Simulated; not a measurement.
# AgCd2Au, PBE: a self-consistent calculation at fixed positions

Program: an electronic-structure code (development build), plane waves with its own PAW datasets. The cell is strained, with displaced atoms. It was generated, and needn't be a real material.

## Input

Lengths are in Å, energies in eV and positions fractional. Keys for the starting density, mixing and convergence are left out.

```yaml
crystal:
  lattice:
    - [-0.021126, 3.341868, 3.351898]
    - [3.3392, -0.018733, 3.349506]
    - [3.33748, 3.337756, -0.017013]
  atoms:
    - { symbol: Ag, position: [0.004794, 0.001185, 0.990914] }
    - { symbol: Cd, position: [0.265963, 0.257599, 0.231145] }
    - { symbol: Cd, position: [0.800354, 0.732015, 0.677603] }
    - { symbol: Au, position: [0.528771, 0.546471, 0.475102] }
kpoints:
  mp_grid: { grid: [5, 5, 5], shift: [0.0, 0.5, 0.0] }
magnetization:
  spin_polarized: false
scf:
  occupations: { method: fermi_dirac, width: 0.0182 }
  lower_state_search: "off"
hamiltonian:
  pseudopotentials: { kind: paw }
  xc: pbe
basis:
  ecutwfc: 420
```

## Result

- Free energy: -37248.9098 eV per cell, -9312.2274 eV per atom (its zero depends on the PAW datasets)
- Energy extrapolated to zero smearing: -37248.9084 eV per cell
- Valence electrons: 78
- k-points at the start of the run: 63
- Spin: not polarised

Electrons near each atom are the smooth valence density's integral over a sphere (radii in Å: Ag 1.40, Cd 1.40, Au 1.40). The spheres may overlap, only waves up to 11 Å⁻¹ are summed, and the values aren't ionic charges.

| Atom | Electrons |
|---|---|
| Ag 1 | 18.08 |
| Cd 2 | 18.79 |
| Cd 3 | 18.86 |
| Au 4 | 17.88 |

Long-wave Fourier components of the smooth valence density, as its integral over the cell times exp(-iG·r), in electrons:

| h k l | d, Å | Re | Im |
|---|---|---|---|
| 1 0 0 | 3.882 | 4.11 | 1.40 |
| 0 1 0 | 3.878 | -1.28 | 3.87 |
| 0 0 1 | 3.875 | -4.22 | -2.83 |
| 1 1 1 | 3.849 | 5.62 | 5.14 |
| 1 1 0 | 3.359 | -3.36 | -1.32 |
| 1 0 1 | 3.349 | -2.27 | -2.21 |
| 0 1 1 | 3.349 | -0.23 | -9.86 |
| 1 0 -1 | 2.378 | 37.7 | -14.1 |
| 0 1 -1 | 2.377 | 39.9 | -10.2 |
| 1 -1 0 | 2.376 | 40.5 | -4.44 |
| 2 1 1 | 2.366 | 40.2 | -6.57 |
| 1 2 1 | 2.365 | 39.0 | -1.95 |
| 1 1 2 | 2.360 | 38.5 | 7.48 |
| 1 1 -1 | 2.029 | 5.95 | 1.82 |

This state isn't known to be the ground state.
